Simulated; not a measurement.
# SO2Gd2, LDA +U: a self-consistent calculation at fixed positions

Program: an electronic-structure code (development build), plane waves with its own PAW datasets. The cell is a known structure type with other elements put in, then strained and with its atoms displaced. It was generated, and needn't be a real material.

## Input

Lengths are in Å, energies in eV and positions fractional. Keys for the starting density, mixing and convergence are left out.

```yaml
crystal:
  lattice:
    - [3.764897, 0.013062, -0.042736]
    - [-1.871137, 3.204114, 0.039557]
    - [-0.07563, 0.037169, 6.618013]
  atoms:
    - { symbol: S, position: [0.003857, 0.001729, 0.006996] }
    - { symbol: O, position: [0.343598, 0.68102, 0.60778] }
    - { symbol: O, position: [0.699835, 0.348542, 0.374787] }
    - { symbol: Gd, position: [0.350065, 0.665642, 0.291371], spin: 7.0 }
    - { symbol: Gd, position: [0.657515, 0.325598, 0.694015], spin: -7.0 }
kpoints:
  mp_grid: { grid: [6, 6, 3], shift: [0.0, 0.5, 0.0] }
magnetization:
  spin_polarized: true
scf:
  occupations: { method: methfessel_paxton, width: 0.0282 }
hamiltonian:
  pseudopotentials: { kind: paw }
  xc: lda
  hubbard:
    sites: [{ species: Gd, l: f, u_eff: 6.16 }]
    projectors: all-electron-ortho-atomic
basis:
  ecutwfc: 420
```

## Result

- Free energy: -20243.8648 eV per cell, -4048.7730 eV per atom (its zero depends on the PAW datasets)
- Energy extrapolated to zero smearing: -20243.8648 eV per cell
- Valence electrons: 54
- k-points at the start of the run: 54
- Spin: collinear
- Total spin moment of the cell: about 0.0 μB

Electrons near each atom are the smooth valence density's integral over a sphere (radii in Å: S 1.32, O 0.95, Gd 1.40). The spheres may overlap, only waves up to 11 Å⁻¹ are summed, and the values aren't ionic charges. The spin moments are the program's own, from other spheres that don't overlap.

| Atom | Electrons | Spin moment, μB |
|---|---|---|
| S 1 | 5.40 | 0.00 |
| O 2 | 5.80 | 0.02 |
| O 3 | 5.79 | -0.01 |
| Gd 4 | 16.06 | 6.74 |
| Gd 5 | 16.00 | -6.76 |

Long-wave Fourier components of the smooth valence density, as its integral over the cell times exp(-iG·r), in electrons:

| h k l | d, Å | Re | Im |
|---|---|---|---|
| 0 0 1 | 6.616 | -12.6 | -1.15 |
| 0 0 2 | 3.308 | -14.2 | -1.84 |
| 1 0 0 | 3.257 | -13.8 | 0.81 |
| 1 -1 0 | 3.237 | -12.3 | 0.71 |
| 0 1 0 | 3.210 | -12.5 | 0.14 |
| 1 0 -1 | 2.939 | 19.8 | -0.86 |
| 1 -1 -1 | 2.937 | -3.35 | 0.65 |
| 1 0 1 | 2.906 | -1.64 | -1.14 |
| 0 1 1 | 2.901 | 20.6 | 1.38 |
| 1 -1 1 | 2.879 | 21.2 | -0.26 |
| 0 1 -1 | 2.876 | -3.03 | -0.91 |
| 1 -1 -2 | 2.344 | 9.11 | -0.93 |
| 1 0 -2 | 2.337 | 7.38 | -1.41 |
| 0 1 2 | 2.317 | 5.53 | -0.27 |

This state isn't known to be the ground state.
